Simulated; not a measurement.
# GaBaGe, PBE: a self-consistent calculation at fixed positions

Program: an electronic-structure code (development build), plane waves with its own PAW datasets. The cell is a crystal's, with a point defect. It was generated, and needn't be a real material.

## Input

Lengths are in Å, energies in eV and positions fractional. Keys for the starting density, mixing and convergence are left out.

```yaml
crystal:
  lattice:
    - [2.209871, 3.786945, 0.032247]
    - [-2.205612, 3.784486, -0.007562]
    - [0.047933, 0.01716, 5.48829]
  atoms:
    - { symbol: Ga, position: [0.649899, 0.653666, 0.541718] }
    - { symbol: Ba, position: [0.008829, 0.011176, 0.980575] }
    - { symbol: Ge, position: [0.359419, 0.275472, 0.472893] }
kpoints:
  mp_grid: { grid: [5, 5, 4], shift: [0.0, 0.0, 0.0] }
magnetization:
  spin_polarized: false
scf:
  occupations: { method: fermi_dirac }
  lower_state_search: "off"
hamiltonian:
  pseudopotentials: { kind: paw }
  xc: pbe
basis:
  ecutwfc: 420
```

## Result

- Free energy: -14028.9519 eV per cell, -4676.3173 eV per atom (its zero depends on the PAW datasets)
- Energy extrapolated to zero smearing: -14028.9241 eV per cell
- Valence electrons: 37
- k-points at the start of the run: 51
- Spin: not polarised

Electrons near each atom are the smooth valence density's integral over a sphere (radii in Å: Ga 1.40, Ba 1.40, Ge 1.40). The spheres may overlap, only waves up to 11 Å⁻¹ are summed, and the values aren't ionic charges.

| Atom | Electrons |
|---|---|
| Ga 1 | 12.05 |
| Ba 2 | 7.34 |
| Ge 3 | 12.92 |

Long-wave Fourier components of the smooth valence density, as the integral over the cell of the density times exp(-iG·r), in electrons:

| h k l | d, Å | Re | Im |
|---|---|---|---|
| 0 0 1 | 5.488 | -16.4 | 1.74 |
| 1 0 0 | 3.816 | -8.11 | -0.48 |
| 0 1 0 | 3.812 | -2.71 | -2.78 |
| 1 1 0 | 3.786 | -5.82 | -2.04 |
| 1 0 1 | 3.160 | 12.0 | 0.19 |
| 0 1 -1 | 3.149 | 14.0 | 2.71 |
| 1 1 1 | 3.125 | 16.7 | 1.44 |
| 0 1 1 | 3.113 | 6.63 | 1.34 |
| 1 1 -1 | 3.107 | 9.35 | -0.05 |
| 1 0 -1 | 3.106 | 18.2 | 0.02 |
| 0 0 2 | 2.744 | 18.6 | -0.58 |
| 1 0 2 | 2.248 | -1.82 | 0.35 |
| 0 1 -2 | 2.240 | -9.02 | -4.24 |
| 1 1 2 | 2.228 | -11.0 | -0.87 |

This state isn't known to be the ground state.
